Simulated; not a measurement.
# Rb2NaHAl6, PBE: a self-consistent calculation at fixed positions

Program: an electronic-structure code (development build), plane waves with its own PAW datasets. The cell is a known structure type with other elements put in, at an estimated volume. It was generated, and needn't be a real material.

## Input

Lengths are in Å, energies in eV and positions fractional. Keys for the starting density, mixing and convergence are left out.

```yaml
crystal:
  lattice:
    - [0.0, 4.319591, 4.319591]
    - [4.319591, 0.0, 4.319591]
    - [4.319591, 4.319591, 0.0]
  atoms:
    - { symbol: Rb, position: [0.25, 0.25, 0.25] }
    - { symbol: Rb, position: [0.75, 0.75, 0.75] }
    - { symbol: Na, position: [0.5, 0.5, 0.5] }
    - { symbol: H, position: [0.0, 0.0, 0.0] }
    - { symbol: Al, position: [0.77, 0.23, 0.23] }
    - { symbol: Al, position: [0.23, 0.77, 0.23] }
    - { symbol: Al, position: [0.23, 0.77, 0.77] }
    - { symbol: Al, position: [0.77, 0.23, 0.77] }
    - { symbol: Al, position: [0.23, 0.23, 0.77] }
    - { symbol: Al, position: [0.77, 0.77, 0.23] }
kpoints:
  mp_grid: { grid: [4, 4, 4], shift: [0.0, 0.0, 0.0] }
magnetization:
  spin_polarized: false
scf:
  occupations: { method: cold, width: 0.0349 }
  lower_state_search: "off"
hamiltonian:
  pseudopotentials: { kind: paw }
  xc: pbe
basis:
  ecutwfc: 420
```

## Result

- Free energy: -11249.6528 eV per cell, -1124.9653 eV per atom (its zero depends on the PAW datasets)
- Energy extrapolated to zero smearing: -11249.6519 eV per cell
- Valence electrons: 46
- k-points at the start of the run: 8
- Spin: not polarised

Electrons near each atom are the smooth valence density's integral over a sphere (radii in Å: Rb 1.40, Na 1.40, H 0.66, Al 1.40). The spheres may overlap, only waves up to 11 Å⁻¹ are summed, and the values aren't ionic charges.

| Atom | Electrons |
|---|---|
| Rb 1 | 7.78 |
| Rb 2 | 7.78 |
| Na 3 | 9.28 |
| H 4 | 0.70 |
| Al 5 | 2.16 |
| Al 6 | 2.16 |
| Al 7 | 2.16 |
| Al 8 | 2.16 |
| Al 9 | 2.16 |
| Al 10 | 2.16 |

Long-wave Fourier components of the smooth valence density, as its integral over the cell times exp(-iG·r), in electrons:

| h k l | d, Å | Re | Im |
|---|---|---|---|
| 0 0 1 | 4.988 | -5.69 | 0.00 |
| 0 1 0 | 4.988 | -5.69 | 0.00 |
| 1 0 0 | 4.988 | -5.69 | 0.00 |
| 1 1 1 | 4.988 | -5.69 | 0.00 |
| 0 1 1 | 4.320 | -0.86 | 0.00 |
| 1 0 1 | 4.320 | -0.86 | 0.00 |
| 1 1 0 | 4.320 | -0.86 | 0.00 |
| 0 1 -1 | 3.054 | 14.8 | 0.00 |
| 1 0 -1 | 3.054 | 14.8 | 0.00 |
| 1 1 2 | 3.054 | 14.8 | 0.00 |
| 1 2 1 | 3.054 | 14.8 | 0.00 |
| 1 -1 0 | 3.054 | 14.8 | 0.00 |
| 2 1 1 | 3.054 | 14.8 | 0.00 |
| 0 1 2 | 2.605 | -5.64 | 0.00 |

This state isn't known to be the ground state.
